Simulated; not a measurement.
# U2Se2O10, a composed functional: a self-consistent calculation at fixed positions

Program: an electronic-structure code (development build), plane waves with its own PAW datasets. The cell matches entry 9011195 of the Crystallography Open Database, at 1.021 times its volume per atom.

## Input

Lengths are in Å, energies in eV and positions fractional. Keys for the starting density, mixing and convergence are left out.

```yaml
crystal:
  lattice:
    - [5.44543549, 0.0, 0.0]
    - [0.0, 9.34222457, 0.0]
    - [-0.2578023, 0.0, 4.27618731]
  atoms:
    - { symbol: U, position: [0.0, 0.0, 0.0] }
    - { symbol: U, position: [0.0, 0.5, 0.0] }
    - { symbol: Se, position: [0.692, 0.25, 0.4] }
    - { symbol: Se, position: [0.308, 0.75, 0.6] }
    - { symbol: O, position: [0.769, 0.25, 0.022] }
    - { symbol: O, position: [0.231, 0.75, 0.978] }
    - { symbol: O, position: [0.886, 0.107, 0.501] }
    - { symbol: O, position: [0.114, 0.607, 0.499] }
    - { symbol: O, position: [0.114, 0.893, 0.499] }
    - { symbol: O, position: [0.886, 0.393, 0.501] }
    - { symbol: O, position: [0.285, 0.083, 0.025] }
    - { symbol: O, position: [0.715, 0.583, 0.975] }
    - { symbol: O, position: [0.715, 0.917, 0.975] }
    - { symbol: O, position: [0.285, 0.417, 0.025] }
kpoints:
  mp_grid: { grid: [4, 2, 4], shift: [0.5, 0.0, 0.5] }
magnetization:
  spin_polarized: false
scf:
  occupations: { method: methfessel_paxton, width: 0.0628 }
  lower_state_search: "off"
hamiltonian:
  pseudopotentials: { kind: paw }
  xc: { exchange: { b88: 0.54, pbe: 0.46 }, correlation: lda }
basis:
  ecutwfc: 420
```

## Result

- Free energy: -45244.9426 eV per cell, -3231.7816 eV per atom (its zero depends on the PAW datasets)
- Energy extrapolated to zero smearing: -45244.9426 eV per cell
- Valence electrons: 120
- k-points at the start of the run: 16
- Spin: not polarised

Electrons near each atom are the smooth valence density's integral over a sphere (radii in Å: U 1.40, Se 1.40, O 0.95). The spheres may overlap, only waves up to 11 Å⁻¹ are summed, and the values aren't ionic charges.

| Atom | Electrons |
|---|---|
| U 1 | 12.30 |
| U 2 | 12.30 |
| Se 3 | 16.48 |
| Se 4 | 16.48 |
| O 5 | 5.80 |
| O 6 | 5.80 |
| O 7 | 5.80 |
| O 8 | 5.80 |
| O 9 | 5.80 |
| O 10 | 5.80 |
| O 11 | 5.93 |
| O 12 | 5.93 |
| O 13 | 5.93 |
| O 14 | 5.93 |

Long-wave Fourier components of the smooth valence density, as the integral over the cell of the density times exp(-iG·r), in electrons:

| h k l | d, Å | Re | Im |
|---|---|---|---|
| 1 0 0 | 5.436 | 23.4 | 0.00 |
| 1 1 0 | 4.698 | 33.3 | 0.00 |
| 1 -1 0 | 4.698 | -33.3 | 0.00 |
| 0 2 0 | 4.671 | -3.16 | 0.00 |
| 0 0 1 | 4.276 | 6.46 | 0.00 |
| 0 1 1 | 3.888 | -17.1 | 0.00 |
| 0 1 -1 | 3.888 | 17.1 | 0.00 |
| 1 2 0 | 3.543 | 22.1 | 0.00 |
| 1 -2 0 | 3.543 | 22.1 | 0.00 |
| 1 0 -1 | 3.464 | -8.46 | 0.00 |
| 1 0 1 | 3.267 | 12.2 | 0.00 |
| 1 1 -1 | 3.248 | -29.0 | 0.00 |
| 1 -1 -1 | 3.248 | 29.0 | 0.00 |
| 0 2 1 | 3.154 | 25.4 | 0.00 |

This state isn't known to be the ground state.
